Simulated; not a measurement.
# CaSnB2O6, r2SCAN: a self-consistent calculation at fixed positions

Program: an electronic-structure code (development build), plane waves with its own PAW datasets. The cell is strained, with displaced atoms. It was generated, and needn't be a real material.

## Input

Lengths are in Å, energies in eV and positions fractional. Keys for the starting density, mixing and convergence are left out.

```yaml
crystal:
  lattice:
    - [2.331602, 4.264112, 0.112695]
    - [-2.293087, 4.241875, 0.081971]
    - [-2.272027, 1.530547, 5.188499]
  atoms:
    - { symbol: Ca, position: [0.005763, 0.004935, 0.01026] }
    - { symbol: Sn, position: [0.511249, 0.98792, 0.508045] }
    - { symbol: B, position: [0.225488, 0.540238, 0.713163] }
    - { symbol: B, position: [0.752207, 0.500122, 0.29167] }
    - { symbol: O, position: [0.471536, 0.248144, 0.683006] }
    - { symbol: O, position: [0.272528, 0.774543, 0.752108] }
    - { symbol: O, position: [0.916448, 0.537019, 0.729972] }
    - { symbol: O, position: [0.502382, 0.779132, 0.259495] }
    - { symbol: O, position: [0.742915, 0.20342, 0.275638] }
    - { symbol: O, position: [0.044179, 0.428358, 0.316528] }
kpoints:
  mp_grid: { grid: [5, 5, 4], shift: [0.5, 0.5, 0.5] }
magnetization:
  spin_polarized: false
scf:
  occupations: { method: gaussian, width: 0.0112 }
  lower_state_search: "off"
hamiltonian:
  pseudopotentials: { kind: paw }
  xc: r2scan
basis:
  ecutwfc: 500
```

## Result

- Free energy: -11592.4510 eV per cell, -1159.2451 eV per atom (its zero depends on the PAW datasets)
- Energy extrapolated to zero smearing: -11592.4510 eV per cell
- Valence electrons: 66
- k-points at the start of the run: 50
- Spin: not polarised

Electrons near each atom are the smooth valence density's integral over a sphere (radii in Å: Ca 1.40, Sn 1.40, B 1.15, O 0.95). The spheres may overlap, only waves up to 11 Å⁻¹ are summed, and the values aren't ionic charges.

| Atom | Electrons |
|---|---|
| Ca 1 | 8.71 |
| Sn 2 | 13.24 |
| B 3 | 5.01 |
| B 4 | 6.58 |
| O 5 | 6.06 |
| O 6 | 5.97 |
| O 7 | 5.95 |
| O 8 | 6.17 |
| O 9 | 5.91 |
| O 10 | 6.09 |

Long-wave Fourier components of the smooth valence density, as the integral over the cell of the density times exp(-iG·r), in electrons:

| h k l | d, Å | Re | Im |
|---|---|---|---|
| 0 0 1 | 5.167 | -10.6 | 0.02 |
| 1 1 0 | 4.050 | -4.97 | -2.76 |
| 1 0 0 | 3.976 | -4.31 | 0.91 |
| 0 1 1 | 3.926 | -3.72 | 0.24 |
| 1 1 1 | 3.802 | 9.71 | -2.61 |
| 0 1 0 | 3.571 | 6.44 | -0.14 |
| 1 0 -1 | 3.559 | 5.44 | -0.41 |
| 1 0 1 | 2.857 | 21.1 | -1.69 |
| 0 1 2 | 2.814 | 17.9 | -4.18 |
| 1 1 -1 | 2.799 | 21.9 | -0.97 |
| 0 0 2 | 2.583 | -11.3 | -0.41 |
| 1 1 2 | 2.562 | 2.15 | 2.29 |
| 0 1 -1 | 2.448 | 2.75 | 3.54 |
| 1 0 -2 | 2.429 | 0.32 | -4.63 |

This state isn't known to be the ground state.
